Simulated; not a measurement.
# Ge3Ru3O9, BLYP: a self-consistent calculation at fixed positions

Program: an electronic-structure code (development build), plane waves with its own PAW datasets. The cell is a known structure type with other elements put in, at an estimated volume. It was generated, and needn't be a real material.

## Input

Lengths are in Å, energies in eV and positions fractional. Keys for the starting density, mixing and convergence are left out.

```yaml
crystal:
  lattice:
    - [2.622593, 4.542462, 0.0]
    - [-2.622593, 4.542462, 0.0]
    - [0.0, -3.028308, 6.568103]
  atoms:
    - { symbol: Ge, position: [0.0, 0.0, 0.0] }
    - { symbol: Ru, position: [0.5, 0.5, 0.5] }
    - { symbol: Ge, position: [0.218, 0.218, 0.654] }
    - { symbol: Ge, position: [0.782, 0.782, 0.346] }
    - { symbol: O, position: [0.5, 0.5, 0.0] }
    - { symbol: O, position: [0.0, 0.5, 0.0] }
    - { symbol: O, position: [0.5, 0.0, 0.0] }
    - { symbol: Ru, position: [0.367, 0.367, 0.101] }
    - { symbol: Ru, position: [0.633, 0.633, 0.899] }
    - { symbol: O, position: [0.7335, 0.1995, 0.6665] }
    - { symbol: O, position: [0.7335, 0.7335, 0.6665] }
    - { symbol: O, position: [0.1995, 0.7335, 0.6665] }
    - { symbol: O, position: [0.2665, 0.8005, 0.3335] }
    - { symbol: O, position: [0.8005, 0.2665, 0.3335] }
    - { symbol: O, position: [0.2665, 0.2665, 0.3335] }
kpoints:
  mp_grid: { grid: [4, 4, 3], shift: [0.5, 0.5, 0.5] }
magnetization:
  spin_polarized: false
scf:
  occupations: { method: fermi_dirac }
  lower_state_search: "off"
hamiltonian:
  pseudopotentials: { kind: paw }
  xc: blyp
basis:
  ecutwfc: 420
```

## Result

- Free energy: -35694.0471 eV per cell, -2379.6031 eV per atom (its zero depends on the PAW datasets)
- Energy extrapolated to zero smearing: -35693.9374 eV per cell
- Valence electrons: 144
- k-points at the start of the run: 16
- Spin: not polarised

Electrons near each atom are the smooth valence density's integral over a sphere (radii in Å: Ge 1.40, Ru 1.40, O 0.95). The spheres may overlap, only waves up to 11 Å⁻¹ are summed, and the values aren't ionic charges.

| Atom | Electrons |
|---|---|
| Ge 1 | 12.41 |
| Ru 2 | 16.30 |
| Ge 3 | 12.38 |
| Ge 4 | 12.38 |
| O 5 | 6.26 |
| O 6 | 6.26 |
| O 7 | 6.26 |
| Ru 8 | 17.82 |
| Ru 9 | 17.82 |
| O 10 | 5.65 |
| O 11 | 5.65 |
| O 12 | 5.65 |
| O 13 | 5.65 |
| O 14 | 5.65 |
| O 15 | 5.65 |

Long-wave Fourier components of the smooth valence density, as its integral over the cell times exp(-iG·r), in electrons:

| h k l | d, Å | Re | Im |
|---|---|---|---|
| 0 0 1 | 6.568 | 6.55 | 0.00 |
| 0 1 0 | 4.426 | -17.0 | 0.00 |
| 1 1 -1 | 4.426 | -17.0 | 0.00 |
| 1 0 0 | 4.426 | -17.0 | 0.00 |
| 0 1 -1 | 4.125 | 3.85 | 0.00 |
| 1 1 0 | 4.125 | 3.85 | 0.00 |
| 1 0 -1 | 4.125 | 3.85 | 0.00 |
| 0 1 1 | 3.339 | 0.38 | 0.00 |
| 1 0 1 | 3.339 | 0.38 | 0.00 |
| 1 1 -2 | 3.339 | 0.36 | 0.00 |
| 0 0 2 | 3.284 | 18.9 | 0.00 |
| 0 1 -2 | 2.977 | 12.7 | 0.00 |
| 1 0 -2 | 2.977 | 12.7 | 0.00 |
| 1 1 1 | 2.977 | 12.6 | 0.00 |

This state isn't known to be the ground state.
